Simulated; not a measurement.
# Ba2Cu3Br2O4H, PBE: a self-consistent calculation at fixed positions

Program: an electronic-structure code (development build), plane waves with its own PAW datasets. The cell is a crystal's, with a point defect. It was generated, and needn't be a real material.

## Input

Lengths are in Å, energies in eV and positions fractional. Keys for the starting density, mixing and convergence are left out.

```yaml
crystal:
  lattice:
    - [-0.094247, 5.771335, 0.003212]
    - [5.739052, -0.094247, -0.046286]
    - [2.883222, 2.834323, -7.674124]
  atoms:
    - { symbol: Ba, position: [0.359133, 0.391799, 0.255353] }
    - { symbol: Ba, position: [0.632628, 0.607622, 0.73712] }
    - { symbol: Cu, position: [0.525149, 0.019242, 0.997911] }
    - { symbol: Cu, position: [0.029299, 0.500014, 0.989648] }
    - { symbol: Cu, position: [0.006167, 0.001955, 0.99717] }
    - { symbol: Br, position: [0.741902, 0.228855, 0.509479] }
    - { symbol: Br, position: [0.218339, 0.72604, 0.54563] }
    - { symbol: O, position: [0.229363, 0.290879, 0.003978] }
    - { symbol: O, position: [0.251233, 0.742719, 0.973063] }
    - { symbol: O, position: [0.758177, 0.717197, 0.993195] }
    - { symbol: O, position: [0.750766, 0.240792, 0.00183] }
    - { symbol: H, position: [0.285637, 0.207196, 0.719255] }
kpoints:
  mp_grid: { grid: [4, 4, 3], shift: [0.0, 0.5, 0.0] }
magnetization:
  spin_polarized: false
scf:
  occupations: { method: methfessel_paxton, width: 0.0419 }
  lower_state_search: "off"
hamiltonian:
  pseudopotentials: { kind: paw }
  xc: pbe
basis:
  ecutwfc: 420
```

## Result

- Free energy: -39628.2670 eV per cell, -3302.3556 eV per atom (its zero depends on the PAW datasets)
- Energy extrapolated to zero smearing: -39628.2670 eV per cell
- Valence electrons: 116
- k-points at the start of the run: 24
- Spin: not polarised

Electrons near each atom are the smooth valence density's integral over a sphere (radii in Å: Ba 1.40, Cu 1.40, Br 1.40, O 0.95, H 0.66). The spheres may overlap, only waves up to 11 Å⁻¹ are summed, and the values aren't ionic charges.

| Atom | Electrons |
|---|---|
| Ba 1 | 7.31 |
| Ba 2 | 7.35 |
| Cu 3 | 18.59 |
| Cu 4 | 19.62 |
| Cu 5 | 18.41 |
| Br 6 | 6.06 |
| Br 7 | 6.08 |
| O 8 | 5.68 |
| O 9 | 5.59 |
| O 10 | 5.54 |
| O 11 | 5.62 |
| H 12 | 0.46 |

Long-wave Fourier components of the smooth valence density, as its integral over the cell times exp(-iG·r), in electrons:

| h k l | d, Å | Re | Im |
|---|---|---|---|
| 0 0 1 | 7.652 | 64.0 | 5.87 |
| 0 1 1 | 5.400 | 5.04 | -2.71 |
| 1 0 0 | 5.399 | 9.79 | -2.01 |
| 1 0 1 | 5.397 | 10.4 | -0.29 |
| 0 1 0 | 5.343 | 4.24 | -3.05 |
| 1 -1 0 | 4.136 | -14.1 | 4.40 |
| 1 1 1 | 4.003 | -13.4 | 5.63 |
| 0 1 2 | 3.842 | 20.8 | -2.83 |
| 0 0 2 | 3.826 | 64.4 | 1.25 |
| 1 0 -1 | 3.823 | 21.3 | -2.08 |
| 1 0 2 | 3.820 | 23.7 | 3.00 |
| 0 1 -1 | 3.782 | 21.4 | -1.42 |
| 1 -1 -1 | 3.657 | -10.6 | 6.36 |
| 1 -1 1 | 3.620 | -6.75 | 1.91 |

This state isn't known to be the ground state.
